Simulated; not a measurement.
# Se6Ge2, PBE: a self-consistent calculation at fixed positions

Program: an electronic-structure code (development build), plane waves with its own PAW datasets. The cell is a slab in vacuum. It was generated, and needn't be a real material.

## Input

Lengths are in Å, energies in eV and positions fractional. Keys for the starting density, mixing and convergence are left out.

```yaml
crystal:
  lattice:
    - [5.639699, 0.0, 0.0]
    - [0.020437, 5.590981, 0.0]
    - [0.0, 0.0, 21.48027853]
  atoms:
    - { symbol: Se, position: [0.540803, 0.237646, 0.60322011] }
    - { symbol: Se, position: [0.045996, 0.500264, 0.52293079] }
    - { symbol: Se, position: [0.569718, 0.828268, 0.584758] }
    - { symbol: Se, position: [0.033248, 0.448718, 0.39571182] }
    - { symbol: Se, position: [0.701948, 0.970702, 0.47317261] }
    - { symbol: Se, position: [0.276427, 0.98558, 0.44343707] }
    - { symbol: Ge, position: [0.983259, 0.962797, 0.60428819] }
    - { symbol: Ge, position: [0.499478, 0.511136, 0.4635234] }
kpoints:
  mp_grid: { grid: [3, 3, 1], shift: [0.5, 0.0, 0.0] }
magnetization:
  spin_polarized: false
scf:
  occupations: { method: gaussian, width: 0.2708 }
  lower_state_search: "off"
hamiltonian:
  pseudopotentials: { kind: paw }
  xc: pbe
efield:
  axis: 3
  dipole_correction: true
  amplitude: -0.207
basis:
  ecutwfc: 420
```

## Result

- Free energy: -41400.6189 eV per cell, -5175.0774 eV per atom (its zero depends on the PAW datasets)
- Energy extrapolated to zero smearing: -41400.5168 eV per cell
- Valence electrons: 124
- k-points at the start of the run: 5
- Spin: not polarised

Electrons near each atom are the smooth valence density's integral over a sphere (radii in Å: Se 1.40, Ge 1.40). The spheres may overlap, only waves up to 11 Å⁻¹ are summed, and the values aren't ionic charges.

| Atom | Electrons |
|---|---|
| Se 1 | 14.88 |
| Se 2 | 14.71 |
| Se 3 | 15.02 |
| Se 4 | 14.64 |
| Se 5 | 14.82 |
| Se 6 | 14.75 |
| Ge 7 | 12.43 |
| Ge 8 | 12.34 |

Long-wave Fourier components of the smooth valence density, as its integral over the cell times exp(-iG·r), in electrons:

| h k l | d, Å | Re | Im |
|---|---|---|---|
| 0 0 1 | 21.480 | -110 | 7.39 |
| 0 0 2 | 10.740 | 72.1 | -9.71 |
| 0 0 3 | 7.160 | -26.9 | 4.65 |
| 1 0 0 | 5.640 | -5.71 | 3.34 |
| 0 1 0 | 5.591 | 7.84 | 1.29 |
| 1 0 1 | 5.455 | -3.65 | -12.3 |
| 1 0 -1 | 5.455 | 15.7 | 6.62 |
| 0 1 1 | 5.411 | -7.36 | 10.1 |
| 0 1 -1 | 5.411 | -5.30 | -15.4 |
| 0 0 4 | 5.370 | -9.85 | 6.33 |
| 1 0 2 | 4.993 | 9.19 | 14.9 |
| 1 0 -2 | 4.993 | -22.3 | -11.7 |
| 0 1 2 | 4.959 | 4.32 | -12.5 |
| 0 1 -2 | 4.959 | 0.19 | 24.0 |

This state isn't known to be the ground state.
